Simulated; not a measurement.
# ErO3Co, r2SCAN: a self-consistent calculation at fixed positions

Program: an electronic-structure code (development build), plane waves with its own PAW datasets. The cell is a known structure type with other elements put in, at an estimated volume. It was generated, and needn't be a real material.

## Input

Lengths are in Å, energies in eV and positions fractional. Keys for the starting density, mixing and convergence are left out.

```yaml
crystal:
  lattice:
    - [3.71197295, 0.0, 0.0]
    - [0.0, 3.71197295, 0.0]
    - [0.0, 0.0, 3.71197295]
  atoms:
    - { symbol: Er, position: [0.0, 0.0, 0.0] }
    - { symbol: O, position: [0.5, 0.5, 0.0] }
    - { symbol: O, position: [0.0, 0.5, 0.5] }
    - { symbol: O, position: [0.5, 0.0, 0.5] }
    - { symbol: Co, position: [0.5, 0.5, 0.5] }
kpoints:
  mp_grid: { grid: [5, 5, 5], shift: [0.5, 0.5, 0.5] }
magnetization:
  spin_polarized: false
scf:
  occupations: { method: fermi_dirac, width: 0.0667 }
  lower_state_search: standard
hamiltonian:
  pseudopotentials: { kind: paw }
  xc: r2scan
basis:
  ecutwfc: 500
```

## Result

- Free energy: -18937.0964 eV per cell, -3787.4193 eV per atom (its zero depends on the PAW datasets)
- Energy extrapolated to zero smearing: -18936.9837 eV per cell
- Valence electrons: 57
- k-points at the start of the run: 63 (the crystal's symmetry wasn't imposed)
- Spin: not polarised

Electrons near each atom are the smooth valence density's integral over a sphere (radii in Å: Er 1.40, O 0.95, Co 1.39). The spheres may overlap, only waves up to 11 Å⁻¹ are summed, and the values aren't ionic charges.

| Atom | Electrons |
|---|---|
| Er 1 | 19.82 |
| O 2 | 5.77 |
| O 3 | 5.77 |
| O 4 | 5.77 |
| Co 5 | 18.46 |

Long-wave Fourier components of the smooth valence density, as the integral over the cell of the density times exp(-iG·r), in electrons:

| h k l | d, Å | Re | Im |
|---|---|---|---|
| 0 0 1 | 3.712 | -2.33 | 0.00 |
| 0 1 0 | 3.712 | -2.33 | 0.00 |
| 1 0 0 | 3.712 | -2.33 | 0.00 |
| 0 1 1 | 2.625 | 20.6 | 0.00 |
| 0 1 -1 | 2.625 | 20.6 | 0.00 |
| 1 0 1 | 2.625 | 20.6 | 0.00 |
| 1 0 -1 | 2.625 | 20.6 | 0.00 |
| 1 1 0 | 2.625 | 20.6 | 0.00 |
| 1 -1 0 | 2.625 | 20.6 | 0.00 |
| 1 1 1 | 2.143 | 10.9 | 0.00 |
| 1 1 -1 | 2.143 | 10.9 | 0.00 |
| 1 -1 1 | 2.143 | 10.9 | 0.00 |
| 1 -1 -1 | 2.143 | 10.9 | 0.00 |
| 0 0 2 | 1.856 | 26.3 | 0.00 |

This state isn't known to be the ground state. Spin polarisation was switched off, and a magnetic state may lie much lower.
